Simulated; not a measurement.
# Ba2ZnN2, PBE: a self-consistent calculation at fixed positions

Program: an electronic-structure code (development build), plane waves with its own PAW datasets. The cell is strained, with displaced atoms. It was generated, and needn't be a real material.

## Input

Lengths are in Å, energies in eV and positions fractional. Keys for the starting density, mixing and convergence are left out.

```yaml
crystal:
  lattice:
    - [-0.00408, 4.203679, -0.03655]
    - [4.168041, -0.00408, -0.022378]
    - [2.117162, 2.157261, -6.491666]
  atoms:
    - { symbol: Ba, position: [0.349963, 0.36364, 0.30694] }
    - { symbol: Ba, position: [0.684064, 0.670071, 0.67881] }
    - { symbol: Zn, position: [0.004251, 0.004081, 0.992222] }
    - { symbol: "N", position: [0.153477, 0.125645, 0.730907] }
    - { symbol: "N", position: [0.878867, 0.881044, 0.298898] }
kpoints:
  mp_grid: { grid: [5, 5, 3], shift: [0.0, 0.0, 0.0] }
magnetization:
  spin_polarized: false
scf:
  occupations: { method: fermi_dirac }
  lower_state_search: "off"
hamiltonian:
  pseudopotentials: { kind: paw }
  xc: pbe
basis:
  ecutwfc: 420
```

## Result

- Free energy: -15988.0063 eV per cell, -3197.6013 eV per atom (its zero depends on the PAW datasets)
- Energy extrapolated to zero smearing: -15988.0048 eV per cell
- Valence electrons: 42
- k-points at the start of the run: 38
- Spin: not polarised

Electrons near each atom are the smooth valence density's integral over a sphere (radii in Å: Ba 1.40, Zn 1.40, N 1.02). The spheres may overlap, only waves up to 11 Å⁻¹ are summed, and the values aren't ionic charges.

| Atom | Electrons |
|---|---|
| Ba 1 | 7.40 |
| Ba 2 | 7.44 |
| Zn 3 | 12.09 |
| N 4 | 4.83 |
| N 5 | 4.68 |

Long-wave Fourier components of the smooth valence density, as its integral over the cell times exp(-iG·r), in electrons:

| h k l | d, Å | Re | Im |
|---|---|---|---|
| 0 0 1 | 6.461 | 2.83 | 0.45 |
| 1 0 1 | 4.018 | 8.35 | -0.43 |
| 0 1 1 | 3.979 | 8.50 | 0.01 |
| 1 0 0 | 3.977 | 9.93 | -0.23 |
| 0 1 0 | 3.954 | 9.78 | 0.29 |
| 0 0 2 | 3.231 | -3.73 | 1.71 |
| 1 0 2 | 3.035 | 9.07 | 2.31 |
| 0 1 2 | 3.012 | 8.75 | 1.87 |
| 1 0 -1 | 2.982 | 8.88 | -1.61 |
| 0 1 -1 | 2.979 | 9.13 | -2.04 |
| 1 -1 0 | 2.963 | 21.9 | -0.58 |
| 1 1 1 | 2.956 | 21.6 | -2.61 |
| 1 1 2 | 2.709 | 3.67 | 1.32 |
| 1 -1 1 | 2.698 | 5.35 | 0.46 |

This state isn't known to be the ground state.
